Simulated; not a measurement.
# Ge2Ru2Tb, PBE: a self-consistent calculation at fixed positions

Program: an electronic-structure code (development build), plane waves with its own PAW datasets. The cell matches entry 1539357 of the Crystallography Open Database, at 0.969 times its volume per atom.

## Input

Lengths are in Å, energies in eV and positions fractional. Keys for the starting density, mixing and convergence are left out.

```yaml
crystal:
  lattice:
    - [-2.08894314, 2.08894314, 4.87205663]
    - [2.08894314, -2.08894314, 4.87205663]
    - [2.08894314, 2.08894314, -4.87205663]
  atoms:
    - { symbol: Ge, position: [0.38, 0.38, 0.0] }
    - { symbol: Ge, position: [0.62, 0.62, 0.0] }
    - { symbol: Ru, position: [0.75, 0.25, 0.5] }
    - { symbol: Ru, position: [0.25, 0.75, 0.5] }
    - { symbol: Tb, position: [0.0, 0.0, 0.0] }
kpoints:
  mp_grid: { grid: [5, 5, 6], shift: [0.5, 0.5, 0.0] }
magnetization:
  spin_polarized: true
scf:
  occupations: { method: fermi_dirac }
hamiltonian:
  pseudopotentials: { kind: paw }
  xc: pbe
basis:
  ecutwfc: 420
```

## Result

- Free energy: -30294.0306 eV per cell, -6058.8061 eV per atom (its zero depends on the PAW datasets)
- Energy extrapolated to zero smearing: -30293.9041 eV per cell
- Valence electrons: 79
- k-points at the start of the run: 48
- Spin: collinear
- Total spin moment of the cell: about 5.9 μB

Electrons near each atom are the smooth valence density's integral over a sphere (radii in Å: Ge 1.40, Ru 1.40, Tb 1.40). The spheres may overlap, only waves up to 11 Å⁻¹ are summed, and the values aren't ionic charges. The spin moments are the program's own, from other spheres that don't overlap.

| Atom | Electrons | Spin moment, μB |
|---|---|---|
| Ge 1 | 13.61 | 0.00 |
| Ge 2 | 13.61 | 0.00 |
| Ru 3 | 15.43 | 0.02 |
| Ru 4 | 15.43 | 0.02 |
| Tb 5 | 16.76 | 5.87 |

Long-wave Fourier components of the smooth valence density, as its integral over the cell times exp(-iG·r), in electrons:

| h k l | d, Å | Re | Im |
|---|---|---|---|
| 1 1 -1 | 4.872 | -9.56 | 0.00 |
| 0 1 0 | 3.840 | -2.37 | 0.00 |
| 0 1 -1 | 3.840 | -2.37 | 0.00 |
| 1 0 0 | 3.840 | -2.37 | 0.00 |
| 1 0 -1 | 3.840 | -2.37 | 0.00 |
| 0 0 1 | 2.954 | 11.5 | 0.00 |
| 1 -1 0 | 2.954 | 11.5 | 0.00 |
| 1 2 -2 | 2.564 | 21.2 | 0.00 |
| 1 2 -1 | 2.564 | 21.2 | 0.00 |
| 2 1 -2 | 2.564 | 21.2 | 0.00 |
| 2 1 -1 | 2.564 | 21.2 | 0.00 |
| 0 2 -1 | 2.526 | 27.1 | 0.00 |
| 1 1 0 | 2.526 | 27.1 | 0.00 |
| 1 1 -2 | 2.526 | 27.1 | 0.00 |

This state isn't known to be the ground state. An open f shell has many self-consistent states, and a run often ends in a higher one.
